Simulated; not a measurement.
# CaLi2Au, r2SCAN: a self-consistent calculation at fixed positions

Program: an electronic-structure code (development build), plane waves with its own PAW datasets. The cell is a known structure type with other elements put in, then strained and with its atoms displaced. It was generated, and needn't be a real material.

## Input

Lengths are in Å, energies in eV and positions fractional. Keys for the starting density, mixing and convergence are left out.

```yaml
crystal:
  lattice:
    - [0.030329, 3.479732, 3.353431]
    - [3.221836, 0.060977, 3.322783]
    - [3.198304, 3.425553, 0.084508]
  atoms:
    - { symbol: Ca, position: [0.990558, 0.004585, 0.993631] }
    - { symbol: Li, position: [0.453921, 0.572731, 0.492101] }
    - { symbol: Li, position: [0.239188, 0.279227, 0.249212] }
    - { symbol: Au, position: [0.74241, 0.749039, 0.741477] }
kpoints:
  mp_grid: { grid: [5, 5, 5], shift: [0.5, 0.0, 0.5] }
magnetization:
  spin_polarized: false
scf:
  occupations: { method: methfessel_paxton, width: 0.0139 }
  lower_state_search: "off"
hamiltonian:
  pseudopotentials: { kind: paw }
  xc: r2scan
basis:
  ecutwfc: 500
```

## Result

- Free energy: -15396.5620 eV per cell, -3849.1405 eV per atom (its zero depends on the PAW datasets)
- Energy extrapolated to zero smearing: -15396.5620 eV per cell
- Valence electrons: 35
- k-points at the start of the run: 63
- Spin: not polarised

Electrons near each atom are the smooth valence density's integral over a sphere (radii in Å: Ca 1.40, Li 1.40, Au 1.40). The spheres may overlap, only waves up to 11 Å⁻¹ are summed, and the values aren't ionic charges.

| Atom | Electrons |
|---|---|
| Ca 1 | 8.60 |
| Li 2 | 2.79 |
| Li 3 | 2.67 |
| Au 4 | 17.94 |

Long-wave Fourier components of the smooth valence density, as its integral over the cell times exp(-iG·r), in electrons:

| h k l | d, Å | Re | Im |
|---|---|---|---|
| 1 1 1 | 3.877 | 6.33 | -11.3 |
| 1 0 0 | 3.828 | 4.10 | 11.7 |
| 0 1 0 | 3.788 | 4.24 | 12.7 |
| 0 0 1 | 3.749 | 3.73 | 11.9 |
| 1 0 1 | 3.421 | -6.88 | -0.18 |
| 1 1 0 | 3.294 | -6.61 | -0.61 |
| 0 1 1 | 3.195 | -6.51 | -1.13 |
| 2 1 1 | 2.414 | 16.8 | 2.22 |
| 1 1 2 | 2.337 | 16.3 | 1.64 |
| 0 1 -1 | 2.333 | 16.2 | -1.80 |
| 1 -1 0 | 2.333 | 15.9 | 2.23 |
| 1 2 1 | 2.312 | 15.9 | -0.14 |
| 1 0 -1 | 2.275 | 15.9 | 0.50 |
| 2 1 2 | 2.066 | 0.69 | 6.01 |

This state isn't known to be the ground state.
